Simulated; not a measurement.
# Hg2Cl4, PBE: a self-consistent calculation at fixed positions

Program: an electronic-structure code (development build), plane waves with its own PAW datasets. The cell is a known structure type with other elements put in, then strained and with its atoms displaced. It was generated, and needn't be a real material.

## Input

Lengths are in Å, energies in eV and positions fractional. Keys for the starting density, mixing and convergence are left out.

```yaml
crystal:
  lattice:
    - [4.391893, -0.056632, 0.01323]
    - [-0.056632, 4.342904, -0.074263]
    - [0.023325, -0.130926, 7.690383]
  atoms:
    - { symbol: Hg, position: [0.284256, 0.226231, 0.180422] }
    - { symbol: Hg, position: [0.668127, 0.747194, 0.813958] }
    - { symbol: Cl, position: [0.245186, 0.779237, 0.020499] }
    - { symbol: Cl, position: [0.679294, 0.233695, 0.011069] }
    - { symbol: Cl, position: [0.291941, 0.210638, 0.652914] }
    - { symbol: Cl, position: [0.751139, 0.811861, 0.342184] }
kpoints:
  mp_grid: { grid: [4, 4, 3], shift: [0.5, 0.0, 0.0] }
magnetization:
  spin_polarized: false
scf:
  occupations: { method: fermi_dirac }
  lower_state_search: "off"
hamiltonian:
  pseudopotentials: { kind: paw }
  xc: pbe
basis:
  ecutwfc: 420
```

## Result

- Free energy: -31943.4039 eV per cell, -5323.9006 eV per atom (its zero depends on the PAW datasets)
- Energy extrapolated to zero smearing: -31943.3960 eV per cell
- Valence electrons: 68
- k-points at the start of the run: 24
- Spin: not polarised

Electrons near each atom are the smooth valence density's integral over a sphere (radii in Å: Hg 1.40, Cl 1.28). The spheres may overlap, only waves up to 11 Å⁻¹ are summed, and the values aren't ionic charges.

| Atom | Electrons |
|---|---|
| Hg 1 | 18.70 |
| Hg 2 | 18.37 |
| Cl 3 | 6.43 |
| Cl 4 | 6.48 |
| Cl 5 | 6.07 |
| Cl 6 | 6.09 |

Long-wave Fourier components of the smooth valence density, as the integral over the cell of the density times exp(-iG·r), in electrons:

| h k l | d, Å | Re | Im |
|---|---|---|---|
| 0 0 1 | 7.687 | 20.2 | -1.10 |
| 1 0 0 | 4.391 | -14.4 | -1.92 |
| 0 1 0 | 4.340 | 6.66 | -0.07 |
| 0 0 2 | 3.844 | -14.0 | -2.57 |
| 0 1 -1 | 3.835 | 19.5 | 2.65 |
| 1 0 1 | 3.821 | -22.6 | -6.19 |
| 1 0 -1 | 3.804 | 12.0 | 3.21 |
| 0 1 1 | 3.725 | -18.3 | -3.10 |
| 1 -1 0 | 3.127 | 22.9 | -0.94 |
| 1 1 0 | 3.048 | -23.7 | -2.82 |
| 0 1 -2 | 2.927 | 22.7 | 0.35 |
| 1 -1 1 | 2.926 | -7.82 | -1.15 |
| 1 0 2 | 2.900 | -18.4 | -1.52 |
| 1 0 -2 | 2.884 | 27.9 | 1.10 |

This state isn't known to be the ground state.
